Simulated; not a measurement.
# Ta, r2SCAN: a self-consistent calculation at fixed positions

Program: an electronic-structure code (development build), plane waves with its own PAW datasets. The cell is a known structure type with other elements put in, at an estimated volume. It was generated, and needn't be a real material.

## Input

Lengths are in Å, energies in eV and positions fractional. Keys for the starting density, mixing and convergence are left out.

```yaml
crystal:
  lattice:
    - [-1.644167, 1.644167, 1.644167]
    - [1.644167, -1.644167, 1.644167]
    - [1.644167, 1.644167, -1.644167]
  atoms:
    - { symbol: Ta, position: [0.0, 0.0, 0.0] }
kpoints:
  mp_grid: { grid: [8, 8, 8], shift: [0.5, 0.5, 0.5] }
magnetization:
  spin_polarized: false
scf:
  occupations: { method: gaussian, width: 0.1541 }
  lower_state_search: "off"
hamiltonian:
  pseudopotentials: { kind: paw }
  xc: r2scan
basis:
  ecutwfc: 500
```

## Result

- Free energy: -9944.3047 eV per cell, -9944.3047 eV per atom (its zero depends on the PAW datasets)
- Energy extrapolated to zero smearing: -9944.2959 eV per cell
- Valence electrons: 13
- k-points at the start of the run: 26
- Spin: not polarised

Electrons near each atom are the smooth valence density's integral over a sphere (radii in Å: Ta 1.40). The spheres may overlap, only waves up to 11 Å⁻¹ are summed, and the values aren't ionic charges.

| Atom | Electrons |
|---|---|
| Ta 1 | 11.37 |

Long-wave Fourier components of the smooth valence density, as its integral over the cell times exp(-iG·r), in electrons:

| h k l | d, Å | Re | Im |
|---|---|---|---|
| 0 0 1 | 2.325 | 4.53 | 0.00 |
| 0 1 0 | 2.325 | 4.53 | 0.00 |
| 0 1 -1 | 2.325 | 4.53 | 0.00 |
| 1 0 0 | 2.325 | 4.53 | 0.00 |
| 1 0 -1 | 2.325 | 4.53 | 0.00 |
| 1 -1 0 | 2.325 | 4.53 | 0.00 |
| 1 1 -1 | 1.644 | 2.16 | 0.00 |
| 1 -1 1 | 1.644 | 2.16 | 0.00 |
| 1 -1 -1 | 1.644 | 2.16 | 0.00 |
| 0 1 1 | 1.343 | 0.98 | 0.00 |
| 0 1 -2 | 1.343 | 0.98 | 0.00 |
| 0 2 -1 | 1.343 | 0.98 | 0.00 |
| 1 0 1 | 1.343 | 0.98 | 0.00 |
| 1 0 -2 | 1.343 | 0.98 | 0.00 |

This state isn't known to be the ground state.
